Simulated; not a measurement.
# Cr2O4, PBE: a self-consistent calculation at fixed positions

Program: an electronic-structure code (development build), plane waves with its own PAW datasets. The cell matches entry 9007540 of the Crystallography Open Database, at 1.018 times its volume per atom.

## Input

Lengths are in Å, energies in eV and positions fractional. Keys for the starting density, mixing and convergence are left out.

```yaml
crystal:
  lattice:
    - [4.447115, 0.0, 0.0]
    - [0.0, 4.447115, 0.0]
    - [0.0, 0.0, 2.934231]
  atoms:
    - { symbol: Cr, position: [0.0, 0.0, 0.0] }
    - { symbol: Cr, position: [0.5, 0.5, 0.5] }
    - { symbol: O, position: [0.301, 0.301, 0.0] }
    - { symbol: O, position: [0.199, 0.801, 0.5] }
    - { symbol: O, position: [0.699, 0.699, 0.0] }
    - { symbol: O, position: [0.801, 0.199, 0.5] }
kpoints:
  mp_grid: { grid: [4, 4, 6], shift: [0.0, 0.0, 0.5] }
magnetization:
  spin_polarized: false
scf:
  occupations: { method: fermi_dirac }
  lower_state_search: "off"
hamiltonian:
  pseudopotentials: { kind: paw }
  xc: pbe
basis:
  ecutwfc: 420
```

## Result

- Free energy: -9025.6293 eV per cell, -1504.2716 eV per atom (its zero depends on the PAW datasets)
- Energy extrapolated to zero smearing: -9025.4903 eV per cell
- Valence electrons: 52
- k-points at the start of the run: 18
- Spin: not polarised

Electrons near each atom are the smooth valence density's integral over a sphere (radii in Å: Cr 1.40, O 0.95). The spheres may overlap, only waves up to 11 Å⁻¹ are summed, and the values aren't ionic charges.

| Atom | Electrons |
|---|---|
| Cr 1 | 14.59 |
| Cr 2 | 14.59 |
| O 3 | 5.70 |
| O 4 | 5.70 |
| O 5 | 5.70 |
| O 6 | 5.70 |

Long-wave Fourier components of the smooth valence density, as its integral over the cell times exp(-iG·r), in electrons:

| h k l | d, Å | Re | Im |
|---|---|---|---|
| 1 1 0 | 3.145 | 20.7 | 0.00 |
| 1 -1 0 | 3.145 | 20.7 | 0.00 |
| 0 1 1 | 2.449 | 11.1 | 0.00 |
| 0 1 -1 | 2.449 | 11.1 | 0.00 |
| 1 0 1 | 2.449 | 11.1 | 0.00 |
| 1 0 -1 | 2.449 | 11.1 | 0.00 |
| 0 2 0 | 2.224 | 3.64 | 0.00 |
| 2 0 0 | 2.224 | 3.64 | 0.00 |
| 1 1 1 | 2.145 | -11.9 | 0.00 |
| 1 1 -1 | 2.145 | -11.9 | 0.00 |
| 1 -1 1 | 2.145 | 11.9 | 0.00 |
| 1 -1 -1 | 2.145 | 11.9 | 0.00 |
| 1 2 0 | 1.989 | 6.79 | 0.00 |
| 1 -2 0 | 1.989 | -6.79 | 0.00 |

This state isn't known to be the ground state.
